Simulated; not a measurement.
# EuSi2Al2, a composed functional: a self-consistent calculation at fixed positions

Program: an electronic-structure code (development build), plane waves with its own PAW datasets. The cell is strained, with displaced atoms. It was generated, and needn't be a real material.

## Input

Lengths are in Å, energies in eV and positions fractional. Keys for the starting density, mixing and convergence are left out.

```yaml
crystal:
  lattice:
    - [1.97912, 3.427727, -0.033413]
    - [-2.128637, 3.514051, -0.027968]
    - [-0.009455, -0.061528, 6.827099]
  atoms:
    - { symbol: Eu, position: [0.047201, 0.99949, 0.983421] }
    - { symbol: Si, position: [0.327427, 0.308205, 0.26055] }
    - { symbol: Si, position: [0.70681, 0.655361, 0.727396] }
    - { symbol: Al, position: [0.31314, 0.344612, 0.626573] }
    - { symbol: Al, position: [0.677513, 0.604305, 0.359283] }
kpoints:
  mp_grid: { grid: [5, 5, 3], shift: [0.0, 0.5, 0.0] }
magnetization:
  spin_polarized: false
scf:
  occupations: { method: cold, width: 0.1074 }
  lower_state_search: "off"
hamiltonian:
  pseudopotentials: { kind: paw }
  xc: { exchange: { rpw86: 0.88, slater: 0.12 }, correlation: lyp }
basis:
  ecutwfc: 420
```

## Result

- Free energy: -11146.1939 eV per cell, -2229.2388 eV per atom (its zero depends on the PAW datasets)
- Energy extrapolated to zero smearing: -11146.1888 eV per cell
- Valence electrons: 31
- k-points at the start of the run: 38
- Spin: not polarised

Electrons near each atom are the smooth valence density's integral over a sphere (radii in Å: Eu 1.40, Si 1.40, Al 1.40). The spheres may overlap, only waves up to 11 Å⁻¹ are summed, and the values aren't ionic charges.

| Atom | Electrons |
|---|---|
| Eu 1 | 14.86 |
| Si 2 | 3.71 |
| Si 3 | 3.73 |
| Al 4 | 2.41 |
| Al 5 | 2.39 |

Long-wave Fourier components of the smooth valence density, as its integral over the cell times exp(-iG·r), in electrons:

| h k l | d, Å | Re | Im |
|---|---|---|---|
| 0 0 1 | 6.826 | 11.2 | 1.40 |
| 0 1 0 | 3.600 | 8.12 | -0.38 |
| 1 0 0 | 3.469 | 8.42 | -3.07 |
| 1 1 0 | 3.468 | 7.51 | -3.30 |
| 0 0 2 | 3.413 | 7.10 | 1.97 |
| 0 1 -1 | 3.193 | 12.7 | -0.84 |
| 0 1 1 | 3.176 | 9.12 | 1.01 |
| 1 1 -1 | 3.115 | 8.56 | -3.65 |
| 1 0 -1 | 3.107 | 11.1 | -4.26 |
| 1 0 1 | 3.078 | 8.52 | -1.63 |
| 1 1 1 | 3.070 | 11.2 | -1.90 |
| 0 1 -2 | 2.485 | 8.35 | -1.57 |
| 0 1 2 | 2.469 | 8.26 | 1.75 |
| 1 1 -2 | 2.455 | 7.51 | -3.86 |

This state isn't known to be the ground state.
